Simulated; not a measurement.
# W2P6, r2SCANh: a self-consistent calculation at fixed positions

Program: an electronic-structure code (development build), plane waves with its own PAW datasets. The cell is a known structure type with other elements put in, at an estimated volume. It was generated, and needn't be a real material.

## Input

Lengths are in Å, energies in eV and positions fractional. Keys for the starting density, mixing and convergence are left out.

```yaml
crystal:
  lattice:
    - [2.441959, 4.229595, 0.0]
    - [-2.441959, 4.229595, 0.0]
    - [0.0, 0.0, 4.665014]
  atoms:
    - { symbol: W, position: [0.3333, 0.3334, 0.25] }
    - { symbol: W, position: [0.6666, 0.6667, 0.75] }
    - { symbol: P, position: [0.833, 0.833, 0.25] }
    - { symbol: P, position: [0.167, 0.666, 0.75] }
    - { symbol: P, position: [0.334, 0.833, 0.25] }
    - { symbol: P, position: [0.167, 0.167, 0.75] }
    - { symbol: P, position: [0.833, 0.334, 0.25] }
    - { symbol: P, position: [0.666, 0.167, 0.75] }
kpoints:
  mp_grid: { grid: [3, 3, 2], shift: [0, 0, 0] }
magnetization:
  spin_polarized: false
scf:
  occupations: { method: gaussian, width: 0.0263 }
hamiltonian:
  pseudopotentials: { kind: paw }
  xc: r2scanh
basis:
  ecutwfc: 500
```

## Result

The hybrid ran on the mesh above. Its free energy and density were then corrected to a 4×4×4 mesh, by adding the change that an r2SCAN run showed between the two meshes.

- Free energy: -25336.6165 eV per cell, -3167.0771 eV per atom (its zero depends on the PAW datasets)
- Valence electrons: 58
- k-points at the start of the run: 8
- Spin: not polarised

Electrons near each atom are the smooth valence density's integral over a sphere (radii in Å: W 1.40, P 1.39). The spheres may overlap, only waves up to 11 Å⁻¹ are summed, and the values aren't ionic charges.

| Atom | Electrons |
|---|---|
| W 1 | 13.03 |
| W 2 | 13.03 |
| P 3 | 5.27 |
| P 4 | 5.28 |
| P 5 | 5.28 |
| P 6 | 5.27 |
| P 7 | 5.28 |
| P 8 | 5.28 |

Long-wave Fourier components of the smooth valence density, as its integral over the cell times exp(-iG·r), in electrons:

| h k l | d, Å | Re | Im |
|---|---|---|---|
| 0 1 0 | 4.230 | -7.07 | 0.00 |
| 1 0 0 | 4.230 | -7.07 | 0.00 |
| 1 1 0 | 4.230 | -7.08 | 0.00 |
| 0 1 1 | 3.133 | -10.1 | 0.00 |
| 0 1 -1 | 3.133 | 10.1 | 0.00 |
| 1 0 1 | 3.133 | -10.1 | 0.00 |
| 1 0 -1 | 3.133 | 10.1 | 0.00 |
| 1 1 1 | 3.133 | 10.1 | 0.00 |
| 1 1 -1 | 3.133 | -10.1 | 0.00 |
| 1 -1 0 | 2.442 | 9.08 | 0.01 |
| 1 2 0 | 2.442 | 9.10 | 0.00 |
| 2 1 0 | 2.442 | 9.10 | 0.00 |
| 0 0 2 | 2.333 | -15.4 | 0.00 |
| 0 2 0 | 2.115 | -5.76 | 0.00 |

This state isn't known to be the ground state.
